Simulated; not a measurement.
# MgInF5, PBE with spin-orbit coupling: a self-consistent calculation at fixed positions

Program: an electronic-structure code (development build), plane waves with its own PAW datasets. The cell is a known structure type with other elements put in, at an estimated volume, with no exact symmetry. It was generated, and needn't be a real material.

## Input

Lengths are in Å, energies in eV and positions fractional. Keys for the starting density, mixing and convergence are left out.

```yaml
crystal:
  lattice:
    - [0.05981124, -0.08417798, 3.84599279]
    - [3.71271944, -3.22848381, 2.05708203]
    - [3.77967825, 3.37895942, -1.93438735]
  atoms:
    - { symbol: Mg, position: [0.0209, 0.996081, 0.001214] }
    - { symbol: In, position: [0.991405, 0.501088, 0.488619] }
    - { symbol: F, position: [0.988129, 0.734213, 0.740125] }
    - { symbol: F, position: [0.011436, 0.259567, 0.259954] }
    - { symbol: F, position: [0.49902, 0.521551, 0.495992] }
    - { symbol: F, position: [0.677037, 0.795568, 0.185687] }
    - { symbol: F, position: [0.267616, 0.232119, 0.787899] }
kpoints:
  mp_grid: { grid: [6, 4, 4], shift: [0.5, 0.0, 0.0] }
magnetization:
  noncollinear: true
  spin_orbit: true
scf:
  occupations: { method: cold, width: 0.0138 }
hamiltonian:
  pseudopotentials: { kind: paw_fr }
  xc: pbe
basis:
  ecutwfc: 420
```

## Result

- Free energy: -11567.8591 eV per cell, -1652.5513 eV per atom (its zero depends on the PAW datasets)
- Energy extrapolated to zero smearing: -11567.8591 eV per cell
- Valence electrons: 58
- k-points at the start of the run: 48
- Spin: spinor wavefunctions, with every site's spin moment under 0.01 μB

Electrons near each atom are the smooth valence density's integral over a sphere (radii in Å: Mg 1.40, In 1.40, F 0.96). The spheres may overlap, only waves up to 11 Å⁻¹ are summed, and the values aren't ionic charges.

| Atom | Electrons |
|---|---|
| Mg 1 | 9.09 |
| In 2 | 13.44 |
| F 3 | 6.85 |
| F 4 | 6.89 |
| F 5 | 6.87 |
| F 6 | 6.78 |
| F 7 | 6.80 |

Long-wave Fourier components of the smooth valence density, as its integral over the cell times exp(-iG·r), in electrons:

| h k l | d, Å | Re | Im |
|---|---|---|---|
| 0 0 1 | 5.016 | -5.02 | -0.58 |
| 0 1 0 | 4.818 | -6.64 | 0.92 |
| 0 1 1 | 3.743 | 22.3 | -0.25 |
| 1 1 0 | 3.465 | -8.71 | -3.02 |
| 1 1 -1 | 3.376 | 18.6 | 0.20 |
| 1 0 -1 | 3.373 | -6.63 | -1.96 |
| 0 1 -1 | 3.257 | 22.6 | 0.60 |
| 1 0 0 | 3.246 | 17.6 | -1.13 |
| 1 2 0 | 2.517 | -2.61 | 0.62 |
| 1 1 1 | 2.513 | -5.60 | -0.35 |
| 0 0 2 | 2.508 | 0.21 | -0.23 |
| 1 0 -2 | 2.497 | -5.35 | -1.17 |
| 1 1 -2 | 2.414 | 13.4 | -1.48 |
| 0 2 0 | 2.409 | -0.94 | 0.12 |

This state isn't known to be the ground state.
